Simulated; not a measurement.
# O4Hg4BP, a composed functional: a self-consistent calculation at fixed positions

Program: an electronic-structure code (development build), plane waves with its own PAW datasets. The cell is a stack of two films. It was generated, and needn't be a real material.

## Input

Lengths are in Å, energies in eV and positions fractional. Keys for the starting density, mixing and convergence are left out.

```yaml
crystal:
  lattice:
    - [3.580298, 0.034036, -0.1585]
    - [-0.843146, 3.822612, 0.051339]
    - [-0.562525, 0.039497, 12.036305]
  atoms:
    - { symbol: O, position: [0.759162, 0.278073, 0.050826] }
    - { symbol: O, position: [0.302703, 0.528326, 0.250922] }
    - { symbol: O, position: [0.83301, 0.80319, 0.453686] }
    - { symbol: O, position: [0.363499, 0.062898, 0.653833] }
    - { symbol: Hg, position: [0.058673, 0.72767, 0.151284] }
    - { symbol: Hg, position: [0.562336, 0.997517, 0.35465] }
    - { symbol: Hg, position: [0.086687, 0.260961, 0.551487] }
    - { symbol: Hg, position: [0.615501, 0.527732, 0.758305] }
    - { symbol: B, position: [0.248641, 0.723495, 0.917765] }
    - { symbol: P, position: [0.755897, 0.963881, 0.920443] }
kpoints:
  mp_grid: { grid: [5, 5, 2], shift: [0.0, 0.5, 0.0] }
magnetization:
  spin_polarized: false
scf:
  occupations: { method: fermi_dirac }
  lower_state_search: "off"
hamiltonian:
  pseudopotentials: { kind: paw }
  xc:
    exchange: { pbe: { weight: 1.0, kappa: 0.47, mu: 0.2215 } }
    correlation: { pbe: { weight: 1.0, beta: 0.0625 } }
total_charge: -2
basis:
  ecutwfc: 420
```

## Result

- Free energy: -58332.8474 eV per cell, -5833.2847 eV per atom (its zero depends on the PAW datasets)
- Energy extrapolated to zero smearing: -58332.7980 eV per cell
- Valence electrons: 114
- k-points at the start of the run: 26
- Spin: not polarised

Electrons near each atom are the smooth valence density's integral over a sphere (radii in Å: O 0.95, Hg 1.40, B 1.15, P 1.39). The spheres may overlap, only waves up to 11 Å⁻¹ are summed, and the values aren't ionic charges.

| Atom | Electrons |
|---|---|
| O 1 | 5.54 |
| O 2 | 5.89 |
| O 3 | 5.85 |
| O 4 | 5.77 |
| Hg 5 | 19.37 |
| Hg 6 | 19.29 |
| Hg 7 | 19.19 |
| Hg 8 | 18.70 |
| B 9 | 2.68 |
| P 10 | 4.88 |

Long-wave Fourier components of the smooth valence density, as its integral over the cell times exp(-iG·r), in electrons:

| h k l | d, Å | Re | Im |
|---|---|---|---|
| 0 0 1 | 11.999 | -14.7 | -6.51 |
| 0 0 2 | 6.000 | -8.66 | -8.47 |
| 0 0 3 | 4.000 | -6.54 | -9.83 |
| 0 1 0 | 3.830 | -0.26 | 3.75 |
| 0 1 1 | 3.657 | 2.00 | 0.94 |
| 0 1 -1 | 3.641 | -27.5 | 30.2 |
| 1 0 0 | 3.493 | -0.44 | 3.76 |
| 1 0 -1 | 3.436 | 9.22 | 13.0 |
| 1 0 1 | 3.278 | -2.51 | -4.26 |
| 0 1 2 | 3.240 | 9.52 | -3.99 |
| 0 1 -2 | 3.217 | 18.4 | -28.4 |
| 1 0 -2 | 3.140 | 39.4 | 25.8 |
| 0 0 4 | 3.000 | -2.31 | -7.73 |
| 1 0 2 | 2.910 | 4.82 | -25.6 |

This state isn't known to be the ground state.
